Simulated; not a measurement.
# P2Ir4, r2SCAN +U: a self-consistent calculation at fixed positions

Program: an electronic-structure code (development build), plane waves with its own PAW datasets. The cell is strained, with displaced atoms. It was generated, and needn't be a real material.

## Input

Lengths are in Å, energies in eV and positions fractional. Keys for the starting density, mixing and convergence are left out.

```yaml
crystal:
  lattice:
    - [-2.761721, 5.48528, 2.769082]
    - [2.818278, 0.007897, 2.809845]
    - [2.779706, 2.728398, 0.046469]
  atoms:
    - { symbol: P, position: [0.002496, 0.046139, 0.890975] }
    - { symbol: P, position: [0.499601, 0.522634, 0.974386] }
    - { symbol: Ir, position: [0.110305, 0.317479, 0.272272] }
    - { symbol: Ir, position: [0.613695, 0.871443, 0.272269] }
    - { symbol: Ir, position: [0.379059, 0.090022, 0.709694] }
    - { symbol: Ir, position: [0.856133, 0.5924, 0.801331] }
kpoints:
  mp_grid: { grid: [3, 5, 6], shift: [0.0, 0.0, 0.0] }
magnetization:
  spin_polarized: false
scf:
  occupations: { method: methfessel_paxton, width: 0.0573 }
  lower_state_search: "off"
hamiltonian:
  pseudopotentials: { kind: paw }
  xc: r2scan
  hubbard:
    projectors: all-electron-ortho-atomic
    sites: [{ species: Ir, l: d, u_eff: 3.48 }]
basis:
  ecutwfc: 500
```

## Result

- Free energy: -49303.4713 eV per cell, -8217.2452 eV per atom (its zero depends on the PAW datasets)
- Energy extrapolated to zero smearing: -49303.4710 eV per cell
- Valence electrons: 78
- k-points at the start of the run: 46
- Spin: not polarised

Electrons near each atom are the smooth valence density's integral over a sphere (radii in Å: P 1.39, Ir 1.40). The spheres may overlap, only waves up to 11 Å⁻¹ are summed, and the values aren't ionic charges.

| Atom | Electrons |
|---|---|
| P 1 | 6.33 |
| P 2 | 6.01 |
| Ir 3 | 16.66 |
| Ir 4 | 16.56 |
| Ir 5 | 16.56 |
| Ir 6 | 16.55 |

Eigenvalues of the Hubbard occupation matrices (for one spin):

- Ir 3 5d: 0.74 0.77 0.83 0.88 0.90
- Ir 4 5d: 0.73 0.75 0.85 0.88 0.89
- Ir 5 5d: 0.75 0.77 0.86 0.86 0.88
- Ir 6 5d: 0.74 0.75 0.86 0.87 0.90

Long-wave Fourier components of the smooth valence density, as its integral over the cell times exp(-iG·r), in electrons:

| h k l | d, Å | Re | Im |
|---|---|---|---|
| 1 0 0 | 6.362 | -1.38 | 1.64 |
| 0 1 1 | 3.373 | -8.04 | 1.75 |
| 0 1 0 | 3.358 | 3.15 | -2.27 |
| 1 0 1 | 3.288 | 2.96 | 4.15 |
| 1 1 1 | 3.224 | 5.65 | 1.32 |
| 1 -1 0 | 3.211 | 2.60 | 0.76 |
| 2 0 0 | 3.181 | 5.35 | -0.07 |
| 0 0 1 | 3.153 | 0.93 | 0.78 |
| 1 -1 -1 | 2.784 | -32.7 | 1.03 |
| 1 1 0 | 2.776 | -32.5 | -10.4 |
| 2 0 1 | 2.733 | -33.7 | -0.28 |
| 2 1 1 | 2.549 | -4.01 | -0.12 |
| 2 -1 0 | 2.543 | 3.68 | -0.09 |
| 1 0 -1 | 2.515 | 3.31 | 4.05 |

This state isn't known to be the ground state.
